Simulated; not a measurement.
# Ni2C2O6, a composed functional: a self-consistent calculation at fixed positions

Program: an electronic-structure code (development build), plane waves with its own PAW datasets. The cell is a known structure type with other elements put in, at an estimated volume. It was generated, and needn't be a real material.

## Input

Lengths are in Å, energies in eV and positions fractional. Keys for the starting density, mixing and convergence are left out.

```yaml
crystal:
  lattice:
    - [4.600012, 0.0, 0.0]
    - [-2.300006, 3.98373, 0.0]
    - [0.0, -2.655816, 4.921562]
  atoms:
    - { symbol: Ni, position: [0.0, 0.0, 0.0] }
    - { symbol: Ni, position: [0.5, 0.0, 0.5] }
    - { symbol: C, position: [0.25, 0.5, 0.75] }
    - { symbol: C, position: [0.75, 0.5, 0.25] }
    - { symbol: O, position: [0.5266, 0.5, 0.75] }
    - { symbol: O, position: [0.25, 0.7766, 0.75] }
    - { symbol: O, position: [0.9734, 0.2234, 0.75] }
    - { symbol: O, position: [0.4734, 0.5, 0.25] }
    - { symbol: O, position: [0.75, 0.2234, 0.25] }
    - { symbol: O, position: [0.0266, 0.7766, 0.25] }
kpoints:
  mp_grid: { grid: [5, 5, 4], shift: [0.0, 0.0, 0.0] }
magnetization:
  spin_polarized: false
scf:
  occupations: { method: fermi_dirac }
  lower_state_search: "off"
hamiltonian:
  pseudopotentials: { kind: paw }
  xc: { exchange: rpw86, correlation: lda }
basis:
  ecutwfc: 420
```

## Result

- Free energy: -15795.2972 eV per cell, -1579.5297 eV per atom (its zero depends on the PAW datasets)
- Energy extrapolated to zero smearing: -15795.1469 eV per cell
- Valence electrons: 80
- k-points at the start of the run: 33
- Spin: not polarised

Electrons near each atom are the smooth valence density's integral over a sphere (radii in Å: Ni 1.38, C 1.06, O 0.95). The spheres may overlap, only waves up to 11 Å⁻¹ are summed, and the values aren't ionic charges.

| Atom | Electrons |
|---|---|
| Ni 1 | 17.53 |
| Ni 2 | 17.53 |
| C 3 | 6.11 |
| C 4 | 6.11 |
| O 5 | 6.02 |
| O 6 | 6.02 |
| O 7 | 6.02 |
| O 8 | 6.02 |
| O 9 | 6.02 |
| O 10 | 6.02 |

Long-wave Fourier components of the smooth valence density, as its integral over the cell times exp(-iG·r), in electrons:

| h k l | d, Å | Re | Im |
|---|---|---|---|
| 1 0 -1 | 3.506 | 17.7 | 0.00 |
| 1 -1 1 | 3.506 | 17.7 | 0.00 |
| 0 1 0 | 3.506 | 17.7 | 0.00 |
| 1 0 1 | 2.708 | 34.8 | 0.00 |
| 1 -1 -1 | 2.708 | 34.8 | 0.00 |
| 0 1 -2 | 2.708 | 34.8 | 0.00 |
| 0 0 2 | 2.461 | -1.97 | 0.00 |
| 2 -1 0 | 2.300 | 17.0 | 0.00 |
| 1 1 -1 | 2.300 | 16.9 | 0.00 |
| 1 -2 1 | 2.300 | 16.9 | 0.00 |
| 2 -1 1 | 2.084 | -14.9 | 0.00 |
| 2 -1 -1 | 2.084 | 14.9 | 0.00 |
| 1 1 0 | 2.084 | 14.9 | 0.00 |
| 1 1 -2 | 2.084 | -14.9 | 0.00 |

This state isn't known to be the ground state.
